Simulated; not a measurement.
# Ba2Zn2S2O2, PBEsol: a self-consistent calculation at fixed positions

Program: an electronic-structure code (development build), plane waves with its own PAW datasets. The cell is strained, with displaced atoms. It was generated, and needn't be a real material.

## Input

Lengths are in Å, energies in eV and positions fractional. Keys for the starting density, mixing and convergence are left out.

```yaml
crystal:
  lattice:
    - [3.894563, 0.036269, -0.047265]
    - [1.888446, -6.260531, 0.116788]
    - [0.072981, 0.133657, -6.00154]
  atoms:
    - { symbol: Ba, position: [0.407533, 0.215538, 0.762271] }
    - { symbol: Ba, position: [0.60191, 0.787532, 0.261545] }
    - { symbol: Zn, position: [0.105173, 0.813984, 0.754322] }
    - { symbol: Zn, position: [0.881781, 0.206245, 0.247214] }
    - { symbol: S, position: [0.690779, 0.603002, 0.750174] }
    - { symbol: S, position: [0.310074, 0.394697, 0.253757] }
    - { symbol: O, position: [0.003232, 0.986672, 0.006668] }
    - { symbol: O, position: [0.982273, 0.995899, 0.507301] }
kpoints:
  mp_grid: { grid: [5, 3, 3], shift: [0.5, 0.5, 0.0] }
magnetization:
  spin_polarized: false
scf:
  occupations: { method: fermi_dirac }
  lower_state_search: "off"
hamiltonian:
  pseudopotentials: { kind: paw }
  xc: pbesol
basis:
  ecutwfc: 420
```

## Result

- Free energy: -21187.9872 eV per cell, -2648.4984 eV per atom (its zero depends on the PAW datasets)
- Energy extrapolated to zero smearing: -21187.9872 eV per cell
- Valence electrons: 68
- k-points at the start of the run: 23
- Spin: not polarised

Electrons near each atom are the smooth valence density's integral over a sphere (radii in Å: Ba 1.40, Zn 1.40, S 1.32, O 0.95). The spheres may overlap, only waves up to 11 Å⁻¹ are summed, and the values aren't ionic charges.

| Atom | Electrons |
|---|---|
| Ba 1 | 7.42 |
| Ba 2 | 7.41 |
| Zn 3 | 12.07 |
| Zn 4 | 11.73 |
| S 5 | 5.41 |
| S 6 | 5.44 |
| O 7 | 5.69 |
| O 8 | 5.65 |

Long-wave Fourier components of the smooth valence density, as the integral over the cell of the density times exp(-iG·r), in electrons:

| h k l | d, Å | Re | Im |
|---|---|---|---|
| 0 1 0 | 6.273 | 13.9 | 0.11 |
| 0 0 1 | 5.996 | 0.39 | 0.04 |
| 0 1 -1 | 4.434 | 12.7 | -1.43 |
| 0 1 1 | 4.242 | -12.3 | 0.66 |
| 1 0 0 | 3.737 | 13.7 | 1.29 |
| 1 1 0 | 3.700 | 17.0 | 0.92 |
| 1 0 1 | 3.224 | 10.4 | -0.57 |
| 1 1 1 | 3.162 | -7.76 | 0.44 |
| 0 2 0 | 3.137 | -9.27 | 2.87 |
| 1 1 -1 | 3.135 | 8.50 | -0.44 |
| 1 0 -1 | 3.122 | -9.61 | -1.28 |
| 0 0 2 | 2.998 | -19.7 | 0.49 |
| 1 -1 0 | 2.875 | 9.62 | -0.79 |
| 0 2 -1 | 2.831 | 2.33 | -1.03 |

This state isn't known to be the ground state.
